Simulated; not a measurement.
# I2Y2Al4, r2SCAN: a self-consistent calculation at fixed positions

Program: an electronic-structure code (development build), plane waves with its own PAW datasets. The cell is a known structure type with other elements put in, then strained and with its atoms displaced. It was generated, and needn't be a real material.

## Input

Lengths are in Å, energies in eV and positions fractional. Keys for the starting density, mixing and convergence are left out.

```yaml
crystal:
  lattice:
    - [4.710991, -0.087955, -0.005706]
    - [2.463137, -5.733063, 0.038343]
    - [0.009637, 0.056855, -7.858652]
  atoms:
    - { symbol: I, position: [0.400244, 0.157633, 0.743554] }
    - { symbol: I, position: [0.563054, 0.894908, 0.259353] }
    - { symbol: "Y", position: [0.735926, 0.590351, 0.723935] }
    - { symbol: "Y", position: [0.306039, 0.431588, 0.234609] }
    - { symbol: Al, position: [0.151645, 0.706512, 0.95026] }
    - { symbol: Al, position: [0.914319, 0.293979, 0.426824] }
    - { symbol: Al, position: [0.79113, 0.307179, 0.05498] }
    - { symbol: Al, position: [0.145636, 0.675129, 0.565151] }
kpoints:
  mp_grid: { grid: [4, 3, 3], shift: [0.5, 0.0, 0.0] }
magnetization:
  spin_polarized: false
scf:
  occupations: { method: fermi_dirac }
  lower_state_search: "off"
hamiltonian:
  pseudopotentials: { kind: paw }
  xc: r2scan
basis:
  ecutwfc: 500
```

## Result

- Free energy: -24934.0876 eV per cell, -3116.7609 eV per atom (its zero depends on the PAW datasets)
- Energy extrapolated to zero smearing: -24933.9913 eV per cell
- Valence electrons: 68
- k-points at the start of the run: 18
- Spin: not polarised

Electrons near each atom are the smooth valence density's integral over a sphere (radii in Å: I 1.40, Y 1.40, Al 1.40). The spheres may overlap, only waves up to 11 Å⁻¹ are summed, and the values aren't ionic charges.

| Atom | Electrons |
|---|---|
| I 1 | 15.08 |
| I 2 | 15.07 |
| Y 3 | 9.05 |
| Y 4 | 9.11 |
| Al 5 | 1.91 |
| Al 6 | 1.93 |
| Al 7 | 1.98 |
| Al 8 | 2.06 |

Long-wave Fourier components of the smooth valence density, as its integral over the cell times exp(-iG·r), in electrons:

| h k l | d, Å | Re | Im |
|---|---|---|---|
| 0 0 1 | 7.858 | -1.98 | -0.27 |
| 0 1 0 | 5.686 | 1.53 | -2.25 |
| 0 1 -1 | 4.638 | -10.3 | 1.76 |
| 0 1 1 | 4.575 | 9.49 | -3.55 |
| 1 1 0 | 4.409 | -25.9 | 2.33 |
| 1 0 0 | 4.294 | -22.4 | -2.30 |
| 0 0 2 | 3.929 | -34.1 | -3.13 |
| 1 1 -1 | 3.850 | -1.21 | 4.08 |
| 1 1 1 | 3.840 | 6.07 | -0.32 |
| 1 0 1 | 3.781 | 0.57 | 1.82 |
| 1 0 -1 | 3.755 | 0.09 | -4.30 |
| 0 1 -2 | 3.255 | -4.81 | -1.23 |
| 0 1 2 | 3.211 | -6.37 | 5.11 |
| 1 2 0 | 3.008 | -3.08 | -0.29 |

This state isn't known to be the ground state.
